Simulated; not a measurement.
# Sb5SnTi4Cu2, LDA +U: a self-consistent calculation at fixed positions

Program: an electronic-structure code (development build), plane waves with its own PAW datasets. The cell is a crystal's, with a point defect. It was generated, and needn't be a real material.

## Input

Lengths are in Å, energies in eV and positions fractional. Keys for the starting density, mixing and convergence are left out.

```yaml
crystal:
  lattice:
    - [8.04792, 0.269713, 0.151475]
    - [0.134857, 3.855661, 0.011579]
    - [0.166857, 0.02551, 8.850006]
  atoms:
    - { symbol: Sb, position: [0.015812, 0.472795, 0.395373] }
    - { symbol: Sb, position: [0.526687, 0.47189, 0.37896] }
    - { symbol: Sn, position: [0.232459, 0.031731, 0.608095] }
    - { symbol: Sb, position: [0.758567, 0.979788, 0.597063] }
    - { symbol: Ti, position: [0.98977, 0.529246, 0.74689], spin: 1.0 }
    - { symbol: Ti, position: [0.467725, 0.4713, 0.71604], spin: 1.0 }
    - { symbol: Ti, position: [0.262783, 0.954218, 0.293174], spin: 1.0 }
    - { symbol: Ti, position: [0.74389, 0.997679, 0.258113], spin: -1.0 }
    - { symbol: Sb, position: [0.255146, 0.462995, 0.992231] }
    - { symbol: Sb, position: [0.736317, 0.475113, 0.030501] }
    - { symbol: Cu, position: [0.027548, 0.029836, 0.011756], spin: -1.0 }
    - { symbol: Cu, position: [0.494021, 0.044573, 0.000674], spin: -1.0 }
kpoints:
  mp_grid: { grid: [3, 5, 2], shift: [0.5, 0.5, 0.5] }
magnetization:
  spin_polarized: true
scf:
  occupations: { method: fermi_dirac }
hamiltonian:
  pseudopotentials: { kind: paw }
  xc: lda
  hubbard:
    projectors: all-electron-ortho-atomic
    sites:
      - { species: Cu, l: d, u_eff: 6.9 }
      - { species: Ti, l: d, u_eff: 4.69 }
basis:
  ecutwfc: 420
```

## Result

- Free energy: -60454.5760 eV per cell, -5037.8813 eV per atom (its zero depends on the PAW datasets)
- Energy extrapolated to zero smearing: -60454.4803 eV per cell
- Valence electrons: 175
- k-points at the start of the run: 15
- Spin: collinear
- Total spin moment of the cell: about 4.6 μB

Electrons near each atom are the smooth valence density's integral over a sphere (radii in Å: Sb 1.40, Sn 1.40, Ti 1.40, Cu 1.40). The spheres may overlap, only waves up to 11 Å⁻¹ are summed, and the values aren't ionic charges. The spin moments are the program's own, from other spheres that don't overlap.

| Atom | Electrons | Spin moment, μB |
|---|---|---|
| Sb 1 | 13.16 | 0.02 |
| Sb 2 | 13.26 | 0.02 |
| Sn 3 | 12.37 | -0.01 |
| Sb 4 | 13.12 | -0.01 |
| Ti 5 | 10.61 | 1.58 |
| Ti 6 | 10.60 | 1.62 |
| Ti 7 | 10.68 | 1.62 |
| Ti 8 | 10.77 | -1.18 |
| Sb 9 | 13.24 | -0.03 |
| Sb 10 | 13.20 | 0.06 |
| Cu 11 | 18.45 | 0.01 |
| Cu 12 | 18.56 | 0.00 |

Long-wave Fourier components of the smooth valence density, as its integral over the cell times exp(-iG·r), in electrons:

| h k l | d, Å | Re | Im |
|---|---|---|---|
| 0 0 1 | 8.845 | 15.5 | -5.25 |
| 1 0 0 | 8.029 | -0.73 | -3.41 |
| 1 0 1 | 6.059 | 3.30 | -0.33 |
| 1 0 -1 | 5.838 | -7.50 | -5.84 |
| 0 0 2 | 4.423 | 30.3 | -2.82 |
| 2 0 0 | 4.015 | 9.56 | -6.95 |
| 1 0 2 | 3.937 | 8.22 | -3.85 |
| 0 1 0 | 3.849 | 9.62 | -13.3 |
| 1 0 -2 | 3.814 | -6.10 | -1.86 |
| 2 0 1 | 3.708 | 4.25 | 6.11 |
| 2 0 -1 | 3.605 | 19.0 | -9.01 |
| 1 1 0 | 3.567 | -0.98 | 2.71 |
| 0 1 1 | 3.534 | 9.88 | -15.3 |
| 0 1 -1 | 3.524 | 9.84 | -1.57 |

A later search on this cell and these settings reached a lower state, so the state above isn't the ground state.
